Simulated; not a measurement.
# BrI2NLi6, Hartree-Fock: a self-consistent calculation at fixed positions

Program: an electronic-structure code (development build), plane waves with its own PAW datasets. The cell matches entry 4004106 of the Crystallography Open Database, at 1.009 times its volume per atom.

## Input

Lengths are in Å, energies in eV and positions fractional. Keys for the starting density, mixing and convergence are left out.

```yaml
crystal:
  lattice:
    - [0.0, 4.645022, 4.645022]
    - [4.645022, 0.0, 4.645022]
    - [4.645022, 4.645022, 0.0]
  atoms:
    - { symbol: Br, position: [0.0, 0.0, 0.0] }
    - { symbol: I, position: [0.75, 0.75, 0.75] }
    - { symbol: I, position: [0.25, 0.25, 0.25] }
    - { symbol: "N", position: [0.5, 0.5, 0.5] }
    - { symbol: Li, position: [0.6834, 0.3166, 0.6834] }
    - { symbol: Li, position: [0.6834, 0.3166, 0.3166] }
    - { symbol: Li, position: [0.3166, 0.6834, 0.3166] }
    - { symbol: Li, position: [0.3166, 0.6834, 0.6834] }
    - { symbol: Li, position: [0.6834, 0.6834, 0.3166] }
    - { symbol: Li, position: [0.3166, 0.3166, 0.6834] }
kpoints:
  mp_grid: { grid: [2, 2, 2], shift: [0, 0, 0] }
magnetization:
  spin_polarized: false
scf:
  occupations: { method: fermi_dirac }
hamiltonian:
  pseudopotentials: { kind: paw }
  xc: hf
basis:
  ecutwfc: 420
```

## Result

The hybrid ran on the mesh above. Its free energy and density were then corrected to a 4×4×4 mesh, by adding the change that a PBE run showed between the two meshes.

- Free energy: -19250.2729 eV per cell, -1925.0273 eV per atom (its zero depends on the PAW datasets)
- Valence electrons: 64
- k-points at the start of the run: 3
- Spin: not polarised

Electrons near each atom are the smooth valence density's integral over a sphere (radii in Å: Br 1.40, I 1.40, N 1.02, Li 1.40). The spheres may overlap, only waves up to 11 Å⁻¹ are summed, and the values aren't ionic charges.

| Atom | Electrons |
|---|---|
| Br 1 | 6.16 |
| I 2 | 15.12 |
| I 3 | 15.12 |
| N 4 | 5.27 |
| Li 5 | 3.47 |
| Li 6 | 3.47 |
| Li 7 | 3.47 |
| Li 8 | 3.47 |
| Li 9 | 3.47 |
| Li 10 | 3.47 |

Long-wave Fourier components of the smooth valence density, as its integral over the cell times exp(-iG·r), in electrons:

| h k l | d, Å | Re | Im |
|---|---|---|---|
| 0 0 1 | 5.364 | -5.34 | 0.00 |
| 0 1 0 | 5.364 | -5.34 | 0.00 |
| 1 0 0 | 5.364 | -5.34 | 0.00 |
| 1 1 1 | 5.364 | -5.34 | 0.00 |
| 0 1 1 | 4.645 | -11.1 | 0.00 |
| 1 0 1 | 4.645 | -11.1 | 0.00 |
| 1 1 0 | 4.645 | -11.1 | 0.00 |
| 1 2 1 | 3.284 | 28.2 | 0.00 |
| 2 1 1 | 3.284 | 28.2 | 0.00 |
| 0 1 -1 | 3.284 | 28.2 | 0.00 |
| 1 0 -1 | 3.284 | 28.2 | 0.00 |
| 1 1 2 | 3.284 | 28.2 | 0.00 |
| 1 -1 0 | 3.284 | 28.2 | 0.00 |
| 0 1 2 | 2.801 | -0.64 | 0.00 |

This state isn't known to be the ground state.
